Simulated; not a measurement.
# FY, PBE: a self-consistent calculation at fixed positions

Program: an electronic-structure code (development build), plane waves with its own PAW datasets. The cell is a crystal's, with a point defect. It was generated, and needn't be a real material.

## Input

Lengths are in Å, energies in eV and positions fractional. Keys for the starting density, mixing and convergence are left out.

```yaml
crystal:
  lattice:
    - [3.362809, 0.048875, -0.00275]
    - [0.048875, 3.481328, -0.042064]
    - [-0.00275, -0.042064, 3.456615]
  atoms:
    - { symbol: F, position: [0.997009, 0.951681, 0.999564] }
    - { symbol: "Y", position: [0.469614, 0.544267, 0.530487] }
kpoints:
  mp_grid: { grid: [5, 5, 5], shift: [0.5, 0.0, 0.0] }
magnetization:
  spin_polarized: false
scf:
  occupations: { method: fermi_dirac }
  lower_state_search: "off"
hamiltonian:
  pseudopotentials: { kind: paw }
  xc: pbe
basis:
  ecutwfc: 420
```

## Result

- Free energy: -4657.2193 eV per cell, -2328.6096 eV per atom (its zero depends on the PAW datasets)
- Energy extrapolated to zero smearing: -4657.1769 eV per cell
- Valence electrons: 18
- k-points at the start of the run: 63
- Spin: not polarised

Electrons near each atom are the smooth valence density's integral over a sphere (radii in Å: F 0.96, Y 1.40). The spheres may overlap, only waves up to 11 Å⁻¹ are summed, and the values aren't ionic charges.

| Atom | Electrons |
|---|---|
| F 1 | 6.62 |
| Y 2 | 8.88 |

Long-wave Fourier components of the smooth valence density, as its integral over the cell times exp(-iG·r), in electrons:

| h k l | d, Å | Re | Im |
|---|---|---|---|
| 0 1 0 | 3.479 | -0.34 | 3.44 |
| 0 0 1 | 3.456 | -0.20 | 1.19 |
| 1 0 0 | 3.362 | 0.00 | -1.01 |
| 0 1 -1 | 2.482 | 8.79 | 1.08 |
| 1 1 0 | 2.453 | 8.55 | 1.16 |
| 0 1 1 | 2.423 | 8.13 | -0.38 |
| 1 0 -1 | 2.411 | 8.36 | 1.54 |
| 1 0 1 | 2.408 | 8.63 | 0.10 |
| 1 -1 0 | 2.384 | 7.93 | 0.43 |
| 1 1 -1 | 2.017 | 0.98 | 0.96 |
| 1 1 1 | 1.984 | 1.09 | 2.00 |
| 1 -1 1 | 1.977 | 1.14 | -1.83 |
| 1 -1 -1 | 1.948 | 1.59 | -2.69 |
| 0 2 0 | 1.740 | 4.58 | 0.74 |

This state isn't known to be the ground state.
